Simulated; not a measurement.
# KPd2As2, a composed functional: a self-consistent calculation at fixed positions

Program: an electronic-structure code (development build), plane waves with its own PAW datasets. The cell is a known structure type with other elements put in, at an estimated volume. It was generated, and needn't be a real material.

## Input

Lengths are in Å, energies in eV and positions fractional. Keys for the starting density, mixing and convergence are left out.

```yaml
crystal:
  lattice:
    - [0.0, 4.034792, 0.0]
    - [4.034792, 0.0, 0.0]
    - [2.017396, 2.017396, -6.745084]
  atoms:
    - { symbol: K, position: [0.0, 0.0, 0.0] }
    - { symbol: Pd, position: [0.75, 0.25, 0.5] }
    - { symbol: Pd, position: [0.25, 0.75, 0.5] }
    - { symbol: As, position: [0.36, 0.36, 0.28] }
    - { symbol: As, position: [0.64, 0.64, 0.72] }
kpoints:
  mp_grid: { grid: [3, 3, 2], shift: [0, 0, 0] }
magnetization:
  spin_polarized: false
scf:
  occupations: { method: fermi_dirac }
hamiltonian:
  pseudopotentials: { kind: paw }
  xc:
    exchange: pbe
    correlation: pbe
    exx: [{ coeff: 0.344, omega: 1.077 }, { coeff: 0.08 }]
basis:
  ecutwfc: 420
```

## Result

The hybrid ran on the mesh above. Its free energy and density were then corrected to a 5×5×3 mesh, by adding the change that a PBE run showed between the two meshes.

- Free energy: -25207.4405 eV per cell, -5041.4881 eV per atom (its zero depends on the PAW datasets)
- Valence electrons: 75
- k-points at the start of the run: 8
- Spin: not polarised

Electrons near each atom are the smooth valence density's integral over a sphere (radii in Å: K 1.40, Pd 1.40, As 1.40). The spheres may overlap, only waves up to 11 Å⁻¹ are summed, and the values aren't ionic charges.

| Atom | Electrons |
|---|---|
| K 1 | 7.85 |
| Pd 2 | 17.49 |
| Pd 3 | 17.49 |
| As 4 | 14.11 |
| As 5 | 14.11 |

Long-wave Fourier components of the smooth valence density, as the integral over the cell of the density times exp(-iG·r), in electrons:

| h k l | d, Å | Re | Im |
|---|---|---|---|
| 0 0 1 | 6.745 | -30.2 | 0.00 |
| 0 1 0 | 3.866 | -8.63 | 0.00 |
| 0 1 1 | 3.866 | -8.63 | 0.00 |
| 1 0 0 | 3.866 | -8.63 | 0.00 |
| 1 0 1 | 3.866 | -8.63 | 0.00 |
| 0 0 2 | 3.373 | 10.7 | 0.00 |
| 0 1 2 | 3.003 | 22.5 | 0.00 |
| 0 1 -1 | 3.003 | 22.5 | 0.00 |
| 1 0 2 | 3.003 | 22.5 | 0.00 |
| 1 0 -1 | 3.003 | 22.5 | 0.00 |
| 1 1 1 | 2.853 | 1.84 | 0.00 |
| 1 -1 0 | 2.853 | 1.84 | 0.00 |
| 1 1 0 | 2.628 | 21.8 | 0.00 |
| 1 1 2 | 2.628 | 21.8 | 0.00 |

This state isn't known to be the ground state.
